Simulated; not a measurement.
# S8La4Cd2, r2SCAN: a self-consistent calculation at fixed positions

Program: an electronic-structure code (development build), plane waves with its own PAW datasets. The cell is a known structure type with other elements put in, then strained and with its atoms displaced. It was generated, and needn't be a real material. It carries a charge of -1 e.

## Input

Lengths are in Å, energies in eV and positions fractional. Keys for the starting density, mixing and convergence are left out.

```yaml
crystal:
  lattice:
    - [0.017162, 5.568881, 6.099776]
    - [5.591018, -0.056834, 6.173771]
    - [5.579782, 5.631639, -0.045597]
  atoms:
    - { symbol: S, position: [0.379582, 0.370686, 0.368367] }
    - { symbol: S, position: [0.376951, 0.87491, 0.878784] }
    - { symbol: S, position: [0.387592, 0.370001, 0.87044] }
    - { symbol: S, position: [0.873325, 0.374588, 0.880263] }
    - { symbol: S, position: [0.869214, 0.376603, 0.370811] }
    - { symbol: S, position: [0.870264, 0.871947, 0.877857] }
    - { symbol: S, position: [0.380039, 0.883432, 0.368508] }
    - { symbol: S, position: [0.874776, 0.872721, 0.376805] }
    - { symbol: La, position: [0.626398, 0.623144, 0.624104] }
    - { symbol: La, position: [0.124721, 0.630819, 0.613046] }
    - { symbol: La, position: [0.634189, 0.620593, 0.121498] }
    - { symbol: La, position: [0.619311, 0.123243, 0.62311] }
    - { symbol: Cd, position: [0.010636, 0.009828, 0.008306] }
    - { symbol: Cd, position: [0.238262, 0.25294, 0.25569] }
kpoints:
  mp_grid: { grid: [3, 3, 3], shift: [0.5, 0.5, 0.5] }
magnetization:
  spin_polarized: false
scf:
  occupations: { method: gaussian, width: 0.0235 }
  lower_state_search: "off"
hamiltonian:
  pseudopotentials: { kind: paw }
  xc: r2scan
total_charge: -1
basis:
  ecutwfc: 500
```

## Result

- Free energy: -48858.8250 eV per cell, -3489.9161 eV per atom (its zero depends on the PAW datasets)
- Energy extrapolated to zero smearing: -48858.8241 eV per cell
- Valence electrons: 133
- k-points at the start of the run: 14
- Spin: not polarised

Electrons near each atom are the smooth valence density's integral over a sphere (radii in Å: S 1.32, La 1.40, Cd 1.40). The spheres may overlap, only waves up to 11 Å⁻¹ are summed, and the values aren't ionic charges.

| Atom | Electrons |
|---|---|
| S 1 | 5.46 |
| S 2 | 5.48 |
| S 3 | 5.42 |
| S 4 | 5.47 |
| S 5 | 5.49 |
| S 6 | 5.39 |
| S 7 | 5.43 |
| S 8 | 5.48 |
| La 9 | 8.21 |
| La 10 | 8.21 |
| La 11 | 8.25 |
| La 12 | 8.23 |
| Cd 13 | 18.79 |
| Cd 14 | 18.80 |

Long-wave Fourier components of the smooth valence density, as the integral over the cell of the density times exp(-iG·r), in electrons:

| h k l | d, Å | Re | Im |
|---|---|---|---|
| 0 1 0 | 6.715 | 5.98 | -7.34 |
| 0 0 1 | 6.699 | 5.52 | -7.91 |
| 1 1 1 | 6.633 | 5.76 | 2.23 |
| 1 0 0 | 6.607 | 6.68 | -6.17 |
| 1 1 0 | 6.159 | -0.82 | -3.23 |
| 1 0 1 | 5.628 | -0.31 | -2.69 |
| 0 1 1 | 5.577 | -0.44 | -1.01 |
| 0 1 -1 | 4.197 | 31.8 | -0.40 |
| 1 2 1 | 4.144 | 31.3 | -4.06 |
| 1 0 -1 | 4.124 | 31.6 | 2.59 |
| 2 1 1 | 4.113 | 31.1 | -3.68 |
| 1 1 2 | 3.963 | 30.7 | -3.46 |
| 1 -1 0 | 3.959 | 31.1 | -0.55 |
| 1 2 0 | 3.672 | 20.5 | 19.6 |

This state isn't known to be the ground state.
